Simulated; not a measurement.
# Se6P4Sn2, a composed functional: a self-consistent calculation at fixed positions

Program: an electronic-structure code (development build), plane waves with its own PAW datasets. The cell is a known structure type with other elements put in, then strained and with its atoms displaced. It was generated, and needn't be a real material.

## Input

Lengths are in Å, energies in eV and positions fractional. Keys for the starting density, mixing and convergence are left out.

```yaml
crystal:
  lattice:
    - [-0.074175, 6.626735, 0.115013]
    - [6.412132, -3.386004, 0.171856]
    - [1.22381, 3.156592, -8.114803]
  atoms:
    - { symbol: Se, position: [0.911107, 0.115902, 0.28058] }
    - { symbol: Se, position: [0.07935, 0.874142, 0.730207] }
    - { symbol: Se, position: [0.249736, 0.490508, 0.498433] }
    - { symbol: Se, position: [0.745468, 0.502168, 0.499032] }
    - { symbol: P, position: [0.222694, 0.301697, 0.869506] }
    - { symbol: P, position: [0.782015, 0.693186, 0.137101] }
    - { symbol: Sn, position: [0.062529, 0.438931, 0.310638] }
    - { symbol: Sn, position: [0.918947, 0.544832, 0.684752] }
    - { symbol: P, position: [0.632582, 0.936138, 0.678956] }
    - { symbol: P, position: [0.383453, 0.076101, 0.316826] }
    - { symbol: Se, position: [0.313044, 0.682829, 0.081904] }
    - { symbol: Se, position: [0.709658, 0.315298, 0.909383] }
kpoints:
  mp_grid: { grid: [4, 3, 3], shift: [0.0, 0.0, 0.0] }
magnetization:
  spin_polarized: false
scf:
  occupations: { method: fermi_dirac, width: 0.1269 }
  lower_state_search: "off"
hamiltonian:
  pseudopotentials: { kind: paw }
  xc:
    exchange: { pbe: { weight: 1.0, kappa: 0.688, mu: 0.21 } }
    correlation: pbe
basis:
  ecutwfc: 420
```

## Result

- Free energy: -47797.4190 eV per cell, -3983.1182 eV per atom (its zero depends on the PAW datasets)
- Energy extrapolated to zero smearing: -47797.1152 eV per cell
- Valence electrons: 144
- k-points at the start of the run: 19
- Spin: not polarised

Electrons near each atom are the smooth valence density's integral over a sphere (radii in Å: Se 1.40, P 1.39, Sn 1.40). The spheres may overlap, only waves up to 11 Å⁻¹ are summed, and the values aren't ionic charges.

| Atom | Electrons |
|---|---|
| Se 1 | 15.18 |
| Se 2 | 15.06 |
| Se 3 | 15.24 |
| Se 4 | 15.33 |
| P 5 | 3.70 |
| P 6 | 3.69 |
| Sn 7 | 13.10 |
| Sn 8 | 13.13 |
| P 9 | 3.67 |
| P 10 | 3.68 |
| Se 11 | 14.89 |
| Se 12 | 14.98 |

Long-wave Fourier components of the smooth valence density, as its integral over the cell times exp(-iG·r), in electrons:

| h k l | d, Å | Re | Im |
|---|---|---|---|
| 0 0 1 | 8.209 | -16.8 | 0.32 |
| 0 1 0 | 6.335 | -37.8 | -1.55 |
| 1 -1 0 | 5.721 | -24.1 | 1.30 |
| 1 0 1 | 5.530 | -24.4 | -0.44 |
| 1 0 0 | 5.453 | 31.7 | 2.76 |
| 1 -1 1 | 5.416 | 33.5 | -0.13 |
| 0 1 1 | 5.323 | 8.63 | 1.24 |
| 0 1 -1 | 4.755 | 28.7 | 2.18 |
| 1 -1 -1 | 4.200 | -48.6 | 1.68 |
| 0 0 2 | 4.104 | -4.78 | 2.22 |
| 1 0 2 | 4.034 | -45.8 | 0.36 |
| 1 0 -1 | 3.945 | -7.29 | -1.84 |
| 1 -1 2 | 3.854 | -4.89 | 1.08 |
| 0 1 2 | 3.643 | -0.79 | 1.60 |

This state isn't known to be the ground state.
